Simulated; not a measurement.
# Cl, a composed functional: a self-consistent calculation at fixed positions

Program: an electronic-structure code (development build), plane waves with its own PAW datasets. The system is an isolated atom, molecule or cluster in a periodic box.

## Input

Lengths are in Å, energies in eV and positions fractional. Keys for the starting density, mixing and convergence are left out.

```yaml
crystal:
  lattice:
    - [9.940299, 0.0, 0.0]
    - [0.0, 8.950797, 0.0]
    - [0.0, 0.0, 11.674048]
  atoms:
    - { symbol: Cl, position: [0.962061, 0.215472, 0.007798] }
kpoints:
  mp_grid: { grid: [1, 1, 1], shift: [0.0, 0.0, 0.0] }
magnetization:
  spin_polarized: false
scf:
  occupations: { method: fermi_dirac, width: 0.0347 }
  lower_state_search: "off"
hamiltonian:
  pseudopotentials: { kind: paw }
  xc: { exchange: { rpw86: 0.25, pbe: 0.75 }, correlation: vwn5 }
basis:
  ecutwfc: 420
```

## Result

- Free energy: -1100.3619 eV per cell, -1100.3619 eV per atom (its zero depends on the PAW datasets)
- Energy extrapolated to zero smearing: -1100.3150 eV per cell
- Valence electrons: 7
- k-points at the start of the run: 1
- Spin: not polarised

Electrons near each atom are the smooth valence density's integral over a sphere (radii in Å: Cl 1.28). The spheres may overlap, only waves up to 11 Å⁻¹ are summed, and the values aren't ionic charges.

| Atom | Electrons |
|---|---|
| Cl 1 | 5.81 |

Long-wave Fourier components of the smooth valence density, as its integral over the cell times exp(-iG·r), in electrons:

| h k l | d, Å | Re | Im |
|---|---|---|---|
| 0 0 1 | 11.674 | 6.65 | -0.33 |
| 1 0 0 | 9.940 | 6.35 | 1.54 |
| 0 1 0 | 8.951 | 1.38 | -6.28 |
| 1 0 1 | 7.568 | 6.11 | 1.17 |
| 1 0 -1 | 7.568 | 5.96 | 1.76 |
| 0 1 1 | 7.103 | 1.02 | -6.04 |
| 0 1 -1 | 7.103 | 1.61 | -5.90 |
| 1 1 0 | 6.652 | 2.64 | -5.40 |
| 1 -1 0 | 6.652 | -0.13 | 6.00 |
| 0 0 2 | 5.837 | 5.72 | -0.56 |
| 1 1 1 | 5.779 | 2.26 | -5.25 |
| 1 1 -1 | 5.779 | 2.76 | -5.01 |
| 1 -1 1 | 5.779 | 0.16 | 5.72 |
| 1 -1 -1 | 5.779 | -0.40 | 5.71 |

This state isn't known to be the ground state.
